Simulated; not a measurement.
# IAs4O6Ba, a composed functional: a self-consistent calculation at fixed positions

Program: an electronic-structure code (development build), plane waves with its own PAW datasets. The cell is a known structure type with other elements put in, then strained and with its atoms displaced. It was generated, and needn't be a real material.

## Input

Lengths are in Å, energies in eV and positions fractional. Keys for the starting density, mixing and convergence are left out.

```yaml
crystal:
  lattice:
    - [2.596106, 4.639461, -0.018125]
    - [-2.543741, 4.609228, -0.007569]
    - [-0.018341, -0.025777, 9.014888]
  atoms:
    - { symbol: I, position: [0.007286, 0.97985, 0.004387] }
    - { symbol: As, position: [0.329549, 0.340547, 0.210547] }
    - { symbol: As, position: [0.650627, 0.662142, 0.217517] }
    - { symbol: As, position: [0.316343, 0.35241, 0.792981] }
    - { symbol: As, position: [0.632111, 0.684328, 0.782256] }
    - { symbol: O, position: [0.491321, 0.510977, 0.325862] }
    - { symbol: O, position: [0.510755, 0.016214, 0.333227] }
    - { symbol: O, position: [0.0023, 0.50029, 0.321578] }
    - { symbol: O, position: [0.009565, 0.51437, 0.673229] }
    - { symbol: O, position: [0.48646, 0.011202, 0.685255] }
    - { symbol: O, position: [0.489921, 0.505273, 0.681388] }
    - { symbol: Ba, position: [0.9969, 0.999942, 0.509782] }
kpoints:
  mp_grid: { grid: [4, 4, 2], shift: [0.5, 0.0, 0.5] }
magnetization:
  spin_polarized: false
scf:
  occupations: { method: fermi_dirac, width: 0.0309 }
  lower_state_search: "off"
hamiltonian:
  pseudopotentials: { kind: paw }
  xc: { exchange: { slater: 0.55, rpw86: 0.45 }, correlation: pbe }
basis:
  ecutwfc: 420
```

## Result

- Free energy: -35837.3993 eV per cell, -2986.4499 eV per atom (its zero depends on the PAW datasets)
- Energy extrapolated to zero smearing: -35837.3874 eV per cell
- Valence electrons: 123
- k-points at the start of the run: 16
- Spin: not polarised

Electrons near each atom are the smooth valence density's integral over a sphere (radii in Å: I 1.40, As 1.40, O 0.95, Ba 1.40). The spheres may overlap, only waves up to 11 Å⁻¹ are summed, and the values aren't ionic charges.

| Atom | Electrons |
|---|---|
| I 1 | 15.04 |
| As 2 | 14.98 |
| As 3 | 14.97 |
| As 4 | 15.19 |
| As 5 | 15.27 |
| O 6 | 5.79 |
| O 7 | 5.70 |
| O 8 | 5.75 |
| O 9 | 5.74 |
| O 10 | 5.85 |
| O 11 | 5.82 |
| Ba 12 | 7.27 |

Long-wave Fourier components of the smooth valence density, as its integral over the cell times exp(-iG·r), in electrons:

| h k l | d, Å | Re | Im |
|---|---|---|---|
| 0 0 1 | 9.015 | 4.84 | 0.32 |
| 1 1 0 | 4.624 | -12.9 | 1.92 |
| 1 0 0 | 4.515 | -17.5 | -4.52 |
| 0 0 2 | 4.507 | -42.8 | -0.17 |
| 0 1 0 | 4.471 | -16.7 | 3.29 |
| 1 1 -1 | 4.124 | 7.04 | 1.33 |
| 1 1 1 | 4.105 | 7.12 | 0.51 |
| 1 0 -1 | 4.047 | 3.92 | -1.33 |
| 1 0 1 | 4.027 | 8.12 | -2.46 |
| 0 1 1 | 4.006 | 4.44 | 1.74 |
| 0 1 -1 | 4.004 | 7.62 | -0.11 |
| 1 1 -2 | 3.237 | 36.3 | 3.43 |
| 1 1 2 | 3.219 | 35.4 | 0.29 |
| 1 0 -2 | 3.200 | 39.6 | 3.81 |

This state isn't known to be the ground state.
